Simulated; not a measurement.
# ZnWO6Sr2, a composed functional: a self-consistent calculation at fixed positions

Program: an electronic-structure code (development build), plane waves with its own PAW datasets. The cell is a slab in vacuum. It was generated, and needn't be a real material.

## Input

Lengths are in Å, energies in eV and positions fractional. Keys for the starting density, mixing and convergence are left out.

```yaml
crystal:
  lattice:
    - [5.795394, 0.0, 0.0]
    - [2.866974, 5.032941, 0.0]
    - [0.0, 0.0, 15.877566]
  atoms:
    - { symbol: Zn, position: [0.597056, 0.627241, 0.113496] }
    - { symbol: W, position: [0.317661, 0.295517, 0.251515] }
    - { symbol: O, position: [0.775747, 0.307052, 0.048173] }
    - { symbol: O, position: [0.317588, 0.776182, 0.047254] }
    - { symbol: O, position: [0.469023, 0.924393, 0.181089] }
    - { symbol: O, position: [0.920713, 0.496, 0.182437] }
    - { symbol: O, position: [0.523646, 0.455848, 0.173328] }
    - { symbol: O, position: [0.771011, 0.79769, 0.045506] }
    - { symbol: Sr, position: [0.283387, 0.289673, 0.034498] }
    - { symbol: Sr, position: [0.964973, 0.981245, 0.189062] }
kpoints:
  mp_grid: { grid: [4, 4, 1], shift: [0.0, 0.0, 0.0] }
magnetization:
  spin_polarized: false
scf:
  occupations: { method: gaussian, width: 0.0124 }
  lower_state_search: "off"
hamiltonian:
  pseudopotentials: { kind: paw }
  xc: { exchange: r2scan, correlation: pbe }
basis:
  ecutwfc: 500
```

## Result

- Free energy: -24228.7167 eV per cell, -2422.8717 eV per atom (its zero depends on the PAW datasets)
- Energy extrapolated to zero smearing: -24228.7161 eV per cell
- Valence electrons: 82
- k-points at the start of the run: 10
- Spin: not polarised

Electrons near each atom are the smooth valence density's integral over a sphere (radii in Å: Zn 1.40, W 1.40, O 0.95, Sr 1.40). The spheres may overlap, only waves up to 11 Å⁻¹ are summed, and the values aren't ionic charges.

| Atom | Electrons |
|---|---|
| Zn 1 | 13.95 |
| W 2 | 11.89 |
| O 3 | 5.48 |
| O 4 | 5.56 |
| O 5 | 5.60 |
| O 6 | 5.53 |
| O 7 | 5.78 |
| O 8 | 5.42 |
| Sr 9 | 7.88 |
| Sr 10 | 7.95 |

Long-wave Fourier components of the smooth valence density, as its integral over the cell times exp(-iG·r), in electrons:

| h k l | d, Å | Re | Im |
|---|---|---|---|
| 0 0 1 | 15.878 | 46.7 | -53.5 |
| 0 0 2 | 7.939 | -5.30 | -43.9 |
| 0 0 3 | 5.293 | -11.7 | -8.68 |
| 1 0 0 | 5.036 | -14.1 | -0.83 |
| 0 1 0 | 5.033 | -10.2 | -2.45 |
| 1 1 0 | 5.009 | -5.34 | -6.68 |
| 1 0 1 | 4.800 | -10.3 | 14.5 |
| 1 0 -1 | 4.800 | -6.26 | -4.13 |
| 0 1 1 | 4.798 | -10.1 | 11.8 |
| 0 1 -1 | 4.798 | -2.54 | -1.59 |
| 1 1 1 | 4.777 | -2.10 | -4.94 |
| 1 1 -1 | 4.777 | 3.73 | -13.7 |
| 1 0 2 | 4.252 | 8.76 | 15.2 |
| 1 0 -2 | 4.252 | -8.69 | -2.64 |

This state isn't known to be the ground state.
